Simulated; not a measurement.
# PbF2, a composed functional: a self-consistent calculation at fixed positions

Program: an electronic-structure code (development build), plane waves with its own PAW datasets. The cell matches entry 9014557 of the Crystallography Open Database, at 1.021 times its volume per atom.

## Input

Lengths are in Å, energies in eV and positions fractional. Keys for the starting density, mixing and convergence are left out.

```yaml
crystal:
  lattice:
    - [0.0, 2.990217, 2.990217]
    - [2.990217, 0.0, 2.990217]
    - [2.990217, 2.990217, 0.0]
  atoms:
    - { symbol: Pb, position: [0.0, 0.0, 0.0] }
    - { symbol: F, position: [0.25, 0.25, 0.25] }
    - { symbol: F, position: [0.75, 0.75, 0.75] }
kpoints:
  mp_grid: { grid: [5, 5, 5], shift: [0.0, 0.0, 0.0] }
magnetization:
  spin_polarized: false
scf:
  occupations: { method: fermi_dirac }
  lower_state_search: "off"
hamiltonian:
  pseudopotentials: { kind: paw }
  xc: { exchange: { b88: 0.67, rpbe: 0.33 }, correlation: pbesol }
basis:
  ecutwfc: 420
```

## Result

- Free energy: -13581.7990 eV per cell, -4527.2663 eV per atom (its zero depends on the PAW datasets)
- Energy extrapolated to zero smearing: -13581.7990 eV per cell
- Valence electrons: 28
- k-points at the start of the run: 10
- Spin: not polarised

Electrons near each atom are the smooth valence density's integral over a sphere (radii in Å: Pb 1.40, F 0.96). The spheres may overlap, only waves up to 11 Å⁻¹ are summed, and the values aren't ionic charges.

| Atom | Electrons |
|---|---|
| Pb 1 | 11.73 |
| F 2 | 6.68 |
| F 3 | 6.68 |

Long-wave Fourier components of the smooth valence density, as its integral over the cell times exp(-iG·r), in electrons:

| h k l | d, Å | Re | Im |
|---|---|---|---|
| 0 1 0 | 3.453 | 8.47 | 0.00 |
| 1 0 0 | 3.453 | 8.47 | 0.00 |
| 0 0 1 | 3.453 | 8.47 | 0.00 |
| 1 1 1 | 3.453 | 8.47 | 0.00 |
| 0 1 1 | 2.990 | -3.62 | 0.00 |
| 1 0 1 | 2.990 | -3.62 | 0.00 |
| 1 1 0 | 2.990 | -3.62 | 0.00 |
| 0 1 -1 | 2.114 | 13.2 | 0.00 |
| 1 0 -1 | 2.114 | 13.2 | 0.00 |
| 1 1 2 | 2.114 | 13.2 | 0.00 |
| 1 2 1 | 2.114 | 13.2 | 0.00 |
| 1 -1 0 | 2.114 | 13.2 | 0.00 |
| 2 1 1 | 2.114 | 13.2 | 0.00 |
| 0 1 2 | 1.803 | 3.54 | 0.00 |

This state isn't known to be the ground state.
